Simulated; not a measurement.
# Os2In4, a composed functional: a self-consistent calculation at fixed positions

Program: an electronic-structure code (development build), plane waves with its own PAW datasets. The cell is a known structure type with other elements put in, at an estimated volume. It was generated, and needn't be a real material.

## Input

Lengths are in Å, energies in eV and positions fractional. Keys for the starting density, mixing and convergence are left out.

```yaml
crystal:
  lattice:
    - [5.75980745, 0.0, 0.0]
    - [0.0, 6.58841488, 0.0]
    - [0.0, 0.0, 3.20661004]
  atoms:
    - { symbol: Os, position: [0.0, 0.0, 0.0] }
    - { symbol: Os, position: [0.5, 0.5, 0.5] }
    - { symbol: In, position: [0.1701, 0.3671, 0.0] }
    - { symbol: In, position: [0.8299, 0.6329, 0.0] }
    - { symbol: In, position: [0.6701, 0.1329, 0.5] }
    - { symbol: In, position: [0.3299, 0.8671, 0.5] }
kpoints:
  mp_grid: { grid: [2, 2, 4], shift: [0, 0, 0] }
magnetization:
  spin_polarized: false
scf:
  occupations: { method: fermi_dirac, width: 0.0422 }
hamiltonian:
  pseudopotentials: { kind: paw }
  xc:
    exchange: pbe
    correlation: pbe
    exx: [{ coeff: 0.317, omega: 0.724 }, { coeff: 0.091 }]
basis:
  ecutwfc: 420
```

## Result

The hybrid ran on the mesh above. Its free energy and density were then corrected to a 3×3×6 mesh, by adding the change that a PBE run showed between the two meshes.

- Free energy: -45174.7483 eV per cell, -7529.1247 eV per atom (its zero depends on the PAW datasets)
- Valence electrons: 84
- k-points at the start of the run: 12
- Spin: not polarised

Electrons near each atom are the smooth valence density's integral over a sphere (radii in Å: Os 1.40, In 1.40). The spheres may overlap, only waves up to 11 Å⁻¹ are summed, and the values aren't ionic charges.

| Atom | Electrons |
|---|---|
| Os 1 | 15.02 |
| Os 2 | 15.02 |
| In 3 | 11.71 |
| In 4 | 11.71 |
| In 5 | 11.71 |
| In 6 | 11.71 |

Long-wave Fourier components of the smooth valence density, as its integral over the cell times exp(-iG·r), in electrons:

| h k l | d, Å | Re | Im |
|---|---|---|---|
| 1 1 0 | 4.336 | 11.8 | 0.00 |
| 1 -1 0 | 4.336 | 11.8 | 0.00 |
| 0 2 0 | 3.294 | 16.8 | 0.00 |
| 0 1 1 | 2.883 | -2.05 | 0.00 |
| 0 1 -1 | 2.883 | -2.05 | 0.00 |
| 2 0 0 | 2.880 | 1.81 | 0.00 |
| 1 2 0 | 2.860 | 25.2 | 0.00 |
| 1 -2 0 | 2.860 | -25.2 | 0.00 |
| 1 0 1 | 2.802 | 30.6 | 0.00 |
| 1 0 -1 | 2.802 | 30.6 | 0.00 |
| 2 1 0 | 2.639 | -16.7 | 0.00 |
| 2 -1 0 | 2.639 | 16.7 | 0.00 |
| 1 1 1 | 2.578 | -16.9 | 0.00 |
| 1 1 -1 | 2.578 | -16.9 | 0.00 |

This state isn't known to be the ground state.
